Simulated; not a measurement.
# Cs2FeF6Na, a composed functional +U: a self-consistent calculation at fixed positions

Program: an electronic-structure code (development build), plane waves with its own PAW datasets. The cell is strained, with displaced atoms. It was generated, and needn't be a real material.

## Input

Lengths are in Å, energies in eV and positions fractional. Keys for the starting density, mixing and convergence are left out.

```yaml
crystal:
  lattice:
    - [-0.020507, 4.491733, 4.243348]
    - [4.323723, 0.04982, 4.173021]
    - [4.489673, 4.587356, -0.11613]
  atoms:
    - { symbol: Cs, position: [0.205687, 0.239035, 0.299953] }
    - { symbol: Cs, position: [0.711882, 0.769681, 0.758644] }
    - { symbol: Fe, position: [0.015857, 0.945047, 0.976744] }
    - { symbol: F, position: [0.758515, 0.240246, 0.226573] }
    - { symbol: F, position: [0.148998, 0.814958, 0.21444] }
    - { symbol: F, position: [0.235625, 0.782154, 0.746799] }
    - { symbol: F, position: [0.780663, 0.208772, 0.752286] }
    - { symbol: F, position: [0.165248, 0.234676, 0.792947] }
    - { symbol: F, position: [0.748904, 0.776666, 0.225847] }
    - { symbol: Na, position: [0.479885, 0.528144, 0.511665] }
kpoints:
  mp_grid: { grid: [4, 4, 4], shift: [0.5, 0.0, 0.5] }
magnetization:
  spin_polarized: false
scf:
  occupations: { method: fermi_dirac }
  lower_state_search: "off"
hamiltonian:
  pseudopotentials: { kind: paw }
  xc: { exchange: rpw86, correlation: pbe }
  hubbard:
    projectors: all-electron-ortho-atomic
    sites: [{ species: Fe, l: d, u_eff: 3.73 }]
basis:
  ecutwfc: 420
```

## Result

- Free energy: -22348.2637 eV per cell, -2234.8264 eV per atom (its zero depends on the PAW datasets)
- Energy extrapolated to zero smearing: -22348.1931 eV per cell
- Valence electrons: 85
- k-points at the start of the run: 32
- Spin: not polarised

Electrons near each atom are the smooth valence density's integral over a sphere (radii in Å: Cs 1.40, Fe 1.40, F 0.96, Na 1.40). The spheres may overlap, only waves up to 11 Å⁻¹ are summed, and the values aren't ionic charges.

| Atom | Electrons |
|---|---|
| Cs 1 | 6.70 |
| Cs 2 | 6.70 |
| Fe 3 | 16.68 |
| F 4 | 6.64 |
| F 5 | 6.74 |
| F 6 | 6.76 |
| F 7 | 6.68 |
| F 8 | 6.68 |
| F 9 | 6.70 |
| Na 10 | 8.33 |

Eigenvalues of the Hubbard occupation matrices (for one spin):

- Fe 3 3d: 0.21 0.24 0.63 1.00 1.00

Long-wave Fourier components of the smooth valence density, as the integral over the cell of the density times exp(-iG·r), in electrons:

| h k l | d, Å | Re | Im |
|---|---|---|---|
| 0 0 1 | 5.221 | 9.46 | 2.86 |
| 1 0 0 | 5.077 | 15.4 | 0.00 |
| 1 1 1 | 5.035 | 11.5 | 7.20 |
| 0 1 0 | 4.965 | 14.0 | 5.20 |
| 1 0 1 | 4.513 | 25.0 | 0.68 |
| 0 1 1 | 4.412 | 21.1 | 5.56 |
| 1 1 0 | 4.263 | 24.0 | -1.05 |
| 1 1 2 | 3.207 | 13.3 | -0.06 |
| 1 0 -1 | 3.133 | 13.6 | 0.00 |
| 0 1 -1 | 3.114 | 14.7 | 2.36 |
| 1 -1 0 | 3.105 | 14.6 | -1.16 |
| 2 1 1 | 3.084 | 17.5 | -2.78 |
| 1 2 1 | 3.002 | 10.3 | 6.58 |
| 1 0 2 | 2.744 | 1.61 | -0.26 |

This state isn't known to be the ground state. Spin polarisation was switched off, and a magnetic state may lie much lower.
